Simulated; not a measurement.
# MnS4Cs4, PBE +U: a self-consistent calculation at fixed positions

Program: an electronic-structure code (development build), plane waves with its own PAW datasets. The cell is a crystal's, with a point defect. It was generated, and needn't be a real material.

## Input

Lengths are in Å, energies in eV and positions fractional. Keys for the starting density, mixing and convergence are left out.

```yaml
crystal:
  lattice:
    - [-0.088081, 0.096987, 6.373767]
    - [7.710412, -0.102893, -0.104217]
    - [3.805824, 6.745772, -3.1348]
  atoms:
    - { symbol: Mn, position: [0.716431, 0.014487, 0.986283] }
    - { symbol: S, position: [0.916325, 0.280621, 0.793969] }
    - { symbol: S, position: [0.080509, 0.71942, 0.186878] }
    - { symbol: S, position: [0.60449, 0.106168, 0.197764] }
    - { symbol: S, position: [0.392076, 0.925341, 0.766101] }
    - { symbol: Cs, position: [0.188056, 0.197022, 0.304253] }
    - { symbol: Cs, position: [0.891976, 0.806065, 0.716508] }
    - { symbol: Cs, position: [0.372232, 0.47051, 0.738181] }
    - { symbol: Cs, position: [0.664512, 0.508141, 0.289707] }
kpoints:
  mp_grid: { grid: [3, 3, 3], shift: [0.5, 0.5, 0.5] }
magnetization:
  spin_polarized: false
scf:
  occupations: { method: fermi_dirac }
  lower_state_search: "off"
hamiltonian:
  pseudopotentials: { kind: paw }
  xc: pbe
  hubbard:
    projectors: all-electron-ortho-atomic
    sites: [{ species: Mn, l: d, u_eff: 3.11 }]
total_charge: 2
basis:
  ecutwfc: 420
```

## Result

- Free energy: -30199.1248 eV per cell, -3355.4583 eV per atom (its zero depends on the PAW datasets)
- Energy extrapolated to zero smearing: -30198.8785 eV per cell
- Valence electrons: 73
- k-points at the start of the run: 14
- Spin: not polarised

Electrons near each atom are the smooth valence density's integral over a sphere (radii in Å: Mn 1.40, S 1.32, Cs 1.40). The spheres may overlap, only waves up to 11 Å⁻¹ are summed, and the values aren't ionic charges.

| Atom | Electrons |
|---|---|
| Mn 1 | 13.81 |
| S 2 | 4.96 |
| S 3 | 4.94 |
| S 4 | 5.02 |
| S 5 | 5.02 |
| Cs 6 | 6.66 |
| Cs 7 | 6.66 |
| Cs 8 | 6.66 |
| Cs 9 | 6.66 |

Eigenvalues of the Hubbard occupation matrices (for one spin):

- Mn 1 3d: 0.29 0.33 0.36 0.89 0.89

Long-wave Fourier components of the smooth valence density, as its integral over the cell times exp(-iG·r), in electrons:

| h k l | d, Å | Re | Im |
|---|---|---|---|
| 0 0 1 | 6.842 | 13.3 | 2.09 |
| 0 1 0 | 6.792 | 11.3 | -3.07 |
| 0 1 1 | 6.640 | 9.03 | 1.37 |
| 1 0 0 | 5.842 | -2.24 | 11.9 |
| 1 0 -1 | 5.710 | -2.89 | 12.3 |
| 1 -1 -1 | 4.975 | -0.32 | 12.6 |
| 1 1 0 | 4.846 | -1.92 | 14.1 |
| 1 -1 0 | 4.103 | -0.84 | 7.00 |
| 0 1 -1 | 3.971 | 17.3 | -2.30 |
| 1 1 1 | 3.966 | -2.67 | 15.2 |
| 1 -1 -2 | 3.949 | -1.97 | 10.8 |
| 1 1 -1 | 3.943 | 1.99 | 12.0 |
| 0 1 2 | 3.881 | 19.8 | -0.46 |
| 0 2 1 | 3.853 | -6.08 | -0.76 |

This state isn't known to be the ground state.
